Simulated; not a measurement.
# C4Re2Cu2, PBE +U with spin-orbit coupling: a self-consistent calculation at fixed positions

Program: an electronic-structure code (development build), plane waves with its own PAW datasets. The cell is a known structure type with other elements put in, at an estimated volume. It was generated, and needn't be a real material.

## Input

Lengths are in Å, energies in eV and positions fractional. Keys for the starting density, mixing and convergence are left out.

```yaml
crystal:
  lattice:
    - [0.0, 4.54376798, 0.0]
    - [4.54376798, 0.0, 0.0]
    - [2.27188449, 2.27188449, -4.4565199]
  atoms:
    - { symbol: C, position: [0.375, 0.395, 0.75] }
    - { symbol: C, position: [0.605, 0.125, 0.25] }
    - { symbol: C, position: [0.875, 0.855, 0.75] }
    - { symbol: C, position: [0.145, 0.625, 0.25] }
    - { symbol: Re, position: [0.5, 0.5, 0.0], spin: 2, spin_axis: [0.41352, 0.41352, -0.81117] }
    - { symbol: Re, position: [0.25, 0.75, 0.5], spin: 2, spin_axis: [0.41352, 0.41352, -0.81117] }
    - { symbol: Cu, position: [0.0, 0.0, 0.0], spin: 1, spin_axis: [0.41352, 0.41352, -0.81117] }
    - { symbol: Cu, position: [0.75, 0.25, 0.5], spin: 1, spin_axis: [0.41352, 0.41352, -0.81117] }
kpoints:
  mp_grid: { grid: [5, 5, 4], shift: [0.5, 0.5, 0.0] }
magnetization:
  noncollinear: true
  spin_orbit: true
scf:
  occupations: { method: fermi_dirac, width: 0.0501 }
hamiltonian:
  pseudopotentials: { kind: paw_fr }
  xc: pbe
  hubbard:
    projectors: all-electron-ortho-atomic
    sites:
      - { species: Cu, l: d, u: 2.16, j: 0.71 }
      - { species: Re, l: d, u: 2.07, j: 0.96 }
basis:
  ecutwfc: 420
```

## Result

- Free energy: -36034.7565 eV per cell, -4504.3446 eV per atom (its zero depends on the PAW datasets)
- Energy extrapolated to zero smearing: -36034.7502 eV per cell
- Valence electrons: 84
- k-points at the start of the run: 55
- Spin: spinor wavefunctions, with every site's spin moment under 0.01 μB

Electrons near each atom are the smooth valence density's integral over a sphere (radii in Å: C 1.06, Re 1.40, Cu 1.40). The spheres may overlap, only waves up to 11 Å⁻¹ are summed, and the values aren't ionic charges.

| Atom | Electrons |
|---|---|
| C 1 | 4.16 |
| C 2 | 4.16 |
| C 3 | 4.16 |
| C 4 | 4.16 |
| Re 5 | 14.63 |
| Re 6 | 14.63 |
| Cu 7 | 19.09 |
| Cu 8 | 19.09 |

Eigenvalues of the Hubbard occupation matrices (spin and orbital together):

- Re 5 5d: 0.50 0.50 0.53 0.53 0.53 0.53 0.60 0.60 0.61 0.61
- Re 6 5d: 0.50 0.50 0.53 0.53 0.53 0.53 0.60 0.60 0.61 0.61
- Cu 7 3d: 0.93 0.93 0.94 0.94 0.94 0.94 0.98 0.98 0.98 0.98
- Cu 8 3d: 0.93 0.93 0.94 0.94 0.94 0.94 0.98 0.98 0.98 0.98

Long-wave Fourier components of the smooth valence density, as its integral over the cell times exp(-iG·r), in electrons:

| h k l | d, Å | Re | Im |
|---|---|---|---|
| 0 1 1 | 4.048 | 5.15 | 5.15 |
| 1 0 1 | 4.048 | 5.15 | -5.15 |
| 0 1 0 | 4.048 | 5.15 | -5.15 |
| 1 0 0 | 4.048 | 5.15 | 5.15 |
| 1 1 2 | 2.606 | 40.9 | -8.09 |
| 1 -1 1 | 2.606 | 40.9 | 8.09 |
| 1 -1 -1 | 2.606 | 40.9 | -8.09 |
| 1 1 0 | 2.606 | 40.9 | 8.09 |
| 0 1 2 | 2.487 | 7.00 | -7.00 |
| 1 0 2 | 2.487 | 7.00 | 7.00 |
| 0 1 -1 | 2.487 | 7.00 | 7.00 |
| 1 0 -1 | 2.487 | 7.00 | -7.00 |
| 0 2 1 | 2.272 | 30.1 | 0.00 |
| 2 0 1 | 2.272 | 30.1 | 0.00 |

This state isn't known to be the ground state.
